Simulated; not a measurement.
# CuCoP2O7, PBE: a self-consistent calculation at fixed positions

Program: an electronic-structure code (development build), plane waves with its own PAW datasets. The cell is strained, with displaced atoms. It was generated, and needn't be a real material.

## Input

Lengths are in Å, energies in eV and positions fractional. Keys for the starting density, mixing and convergence are left out.

```yaml
crystal:
  lattice:
    - [1.716197, -4.169314, 0.006824]
    - [2.620578, 2.077668, 4.14407]
    - [-2.585709, -2.085803, 4.14097]
  atoms:
    - { symbol: Cu, position: [0.75063, 0.922216, 0.522204] }
    - { symbol: Co, position: [0.692063, 0.310931, 0.920672] }
    - { symbol: P, position: [0.290143, 0.394497, 0.437777] }
    - { symbol: P, position: [0.145421, 0.845611, 0.966522] }
    - { symbol: O, position: [0.001936, 0.247703, 0.597473] }
    - { symbol: O, position: [0.489917, 0.283354, 0.261454] }
    - { symbol: O, position: [0.536605, 0.530011, 0.571944] }
    - { symbol: O, position: [0.199667, 0.540046, 0.131215] }
    - { symbol: O, position: [0.459684, 0.997451, 0.828764] }
    - { symbol: O, position: [0.968042, 0.643725, 0.897233] }
    - { symbol: O, position: [0.991717, 0.98713, 0.12513] }
kpoints:
  mp_grid: { grid: [4, 4, 4], shift: [0.5, 0.0, 0.5] }
magnetization:
  spin_polarized: false
scf:
  occupations: { method: fermi_dirac }
  lower_state_search: "off"
hamiltonian:
  pseudopotentials: { kind: paw }
  xc: pbe
basis:
  ecutwfc: 420
```

## Result

- Free energy: -17227.6768 eV per cell, -1566.1524 eV per atom (its zero depends on the PAW datasets)
- Energy extrapolated to zero smearing: -17227.5471 eV per cell
- Valence electrons: 88
- k-points at the start of the run: 32
- Spin: not polarised

Electrons near each atom are the smooth valence density's integral over a sphere (radii in Å: Cu 1.40, Co 1.39, P 1.39, O 0.95). The spheres may overlap, only waves up to 11 Å⁻¹ are summed, and the values aren't ionic charges.

| Atom | Electrons |
|---|---|
| Cu 1 | 18.41 |
| Co 2 | 16.75 |
| P 3 | 9.70 |
| P 4 | 10.90 |
| O 5 | 6.04 |
| O 6 | 6.00 |
| O 7 | 5.81 |
| O 8 | 5.78 |
| O 9 | 5.98 |
| O 10 | 6.09 |
| O 11 | 6.02 |

Long-wave Fourier components of the smooth valence density, as its integral over the cell times exp(-iG·r), in electrons:

| h k l | d, Å | Re | Im |
|---|---|---|---|
| 0 1 0 | 5.075 | 4.49 | -8.78 |
| 0 0 1 | 5.053 | 1.25 | 9.14 |
| 1 0 0 | 4.328 | -2.23 | 20.8 |
| 0 1 1 | 4.143 | -10.4 | -5.19 |
| 1 0 1 | 3.726 | -7.86 | -10.0 |
| 1 -1 0 | 3.720 | 0.36 | 2.18 |
| 0 1 -1 | 3.200 | -11.2 | -9.17 |
| 1 -1 1 | 3.007 | -20.6 | -36.5 |
| 1 1 1 | 3.000 | 23.8 | -6.05 |
| 1 1 0 | 2.986 | 7.72 | 18.9 |
| 1 -1 -1 | 2.985 | -24.6 | -17.2 |
| 1 0 -1 | 2.974 | 14.4 | -5.38 |
| 0 2 1 | 2.540 | -10.4 | -9.20 |
| 0 2 0 | 2.538 | 5.57 | 16.0 |

This state isn't known to be the ground state.
